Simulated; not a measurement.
# Cr2Br2, PBE: a self-consistent calculation at fixed positions

Program: an electronic-structure code (development build), plane waves with its own PAW datasets. The cell is a known structure type with other elements put in, at an estimated volume. It was generated, and needn't be a real material.

## Input

Lengths are in Å, energies in eV and positions fractional. Keys for the starting density, mixing and convergence are left out.

```yaml
crystal:
  lattice:
    - [2.130282, 3.292305, 0.0]
    - [2.130282, -3.292305, 0.0]
    - [1.363425, 0.0, -6.642104]
  atoms:
    - { symbol: Cr, position: [0.0, 0.0, 0.0] }
    - { symbol: Cr, position: [0.0, 0.0, 0.5] }
    - { symbol: Br, position: [0.32, 0.68, 0.75] }
    - { symbol: Br, position: [0.68, 0.32, 0.25] }
kpoints:
  mp_grid: { grid: [5, 5, 3], shift: [0.0, 0.0, 0.0] }
magnetization:
  spin_polarized: false
scf:
  occupations: { method: gaussian, width: 0.0148 }
  lower_state_search: "off"
hamiltonian:
  pseudopotentials: { kind: paw }
  xc: pbe
basis:
  ecutwfc: 420
```

## Result

- Free energy: -12316.2972 eV per cell, -3079.0743 eV per atom (its zero depends on the PAW datasets)
- Energy extrapolated to zero smearing: -12316.2957 eV per cell
- Valence electrons: 42
- k-points at the start of the run: 24
- Spin: not polarised

Electrons near each atom are the smooth valence density's integral over a sphere (radii in Å: Cr 1.40, Br 1.40). The spheres may overlap, only waves up to 11 Å⁻¹ are summed, and the values aren't ionic charges.

| Atom | Electrons |
|---|---|
| Cr 1 | 12.88 |
| Cr 2 | 12.88 |
| Br 3 | 6.08 |
| Br 4 | 6.08 |

Long-wave Fourier components of the smooth valence density, as its integral over the cell times exp(-iG·r), in electrons:

| h k l | d, Å | Re | Im |
|---|---|---|---|
| 0 1 0 | 3.525 | 17.5 | 0.00 |
| 1 0 0 | 3.525 | 17.5 | 0.00 |
| 0 1 1 | 3.359 | -6.06 | 0.00 |
| 1 0 1 | 3.359 | 6.06 | 0.00 |
| 0 0 2 | 3.321 | 13.3 | 0.00 |
| 1 -1 0 | 3.292 | 15.6 | 0.00 |
| 1 -1 1 | 2.950 | -4.14 | 0.00 |
| 1 -1 -1 | 2.950 | 4.14 | 0.00 |
| 0 1 -1 | 2.916 | 4.75 | 0.00 |
| 1 0 -1 | 2.916 | -4.75 | 0.00 |
| 0 1 2 | 2.652 | 19.1 | 0.00 |
| 1 0 2 | 2.652 | 19.1 | 0.00 |
| 1 -1 2 | 2.338 | 17.4 | 0.00 |
| 1 -1 -2 | 2.338 | 17.4 | 0.00 |

This state isn't known to be the ground state.
